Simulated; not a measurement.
# RhLiO2, a composed functional: a self-consistent calculation at fixed positions

Program: an electronic-structure code (development build), plane waves with its own PAW datasets. The cell matches entry 1008161 of the Crystallography Open Database, at 0.981 times its volume per atom.

## Input

Lengths are in Å, energies in eV and positions fractional. Keys for the starting density, mixing and convergence are left out.

```yaml
crystal:
  lattice:
    - [3.000459, 0.0, 0.0]
    - [-1.50023, 2.598477, 0.0]
    - [-1.50023, 0.866159, 4.735828]
  atoms:
    - { symbol: Rh, position: [0.0, 0.0, 0.0] }
    - { symbol: Li, position: [0.5, 0.5, 0.5] }
    - { symbol: O, position: [0.25, 0.75, 0.75] }
    - { symbol: O, position: [0.75, 0.25, 0.25] }
kpoints:
  mp_grid: { grid: [7, 7, 4], shift: [0.5, 0.5, 0.0] }
magnetization:
  spin_polarized: false
scf:
  occupations: { method: methfessel_paxton, width: 0.0294 }
  lower_state_search: "off"
hamiltonian:
  pseudopotentials: { kind: paw }
  xc: { exchange: r2scan, correlation: pbe }
basis:
  ecutwfc: 500
```

## Result

- Free energy: -7757.7903 eV per cell, -1939.4476 eV per atom (its zero depends on the PAW datasets)
- Energy extrapolated to zero smearing: -7757.7903 eV per cell
- Valence electrons: 32
- k-points at the start of the run: 60
- Spin: not polarised

Electrons near each atom are the smooth valence density's integral over a sphere (radii in Å: Rh 1.40, Li 1.40, O 0.95). The spheres may overlap, only waves up to 11 Å⁻¹ are summed, and the values aren't ionic charges.

| Atom | Electrons |
|---|---|
| Rh 1 | 16.47 |
| Li 2 | 3.38 |
| O 3 | 5.72 |
| O 4 | 5.72 |

Long-wave Fourier components of the smooth valence density, as its integral over the cell times exp(-iG·r), in electrons:

| h k l | d, Å | Re | Im |
|---|---|---|---|
| 0 0 1 | 4.736 | 11.4 | 0.00 |
| 0 1 0 | 2.556 | 7.48 | 0.00 |
| 1 0 0 | 2.556 | 7.48 | 0.00 |
| 1 -1 -1 | 2.556 | 7.48 | 0.00 |
| 0 1 1 | 2.440 | 2.78 | 0.00 |
| 1 -1 0 | 2.440 | 2.78 | 0.00 |
| 1 0 -1 | 2.440 | 2.78 | 0.00 |
| 0 0 2 | 2.368 | 2.74 | 0.00 |
| 0 1 -1 | 2.097 | 15.1 | 0.00 |
| 1 0 1 | 2.097 | 15.1 | 0.00 |
| 1 -1 -2 | 2.097 | 15.1 | 0.00 |
| 0 1 2 | 1.918 | 4.90 | 0.00 |
| 1 0 -2 | 1.918 | 4.90 | 0.00 |
| 1 -1 1 | 1.918 | 4.90 | 0.00 |

This state isn't known to be the ground state.
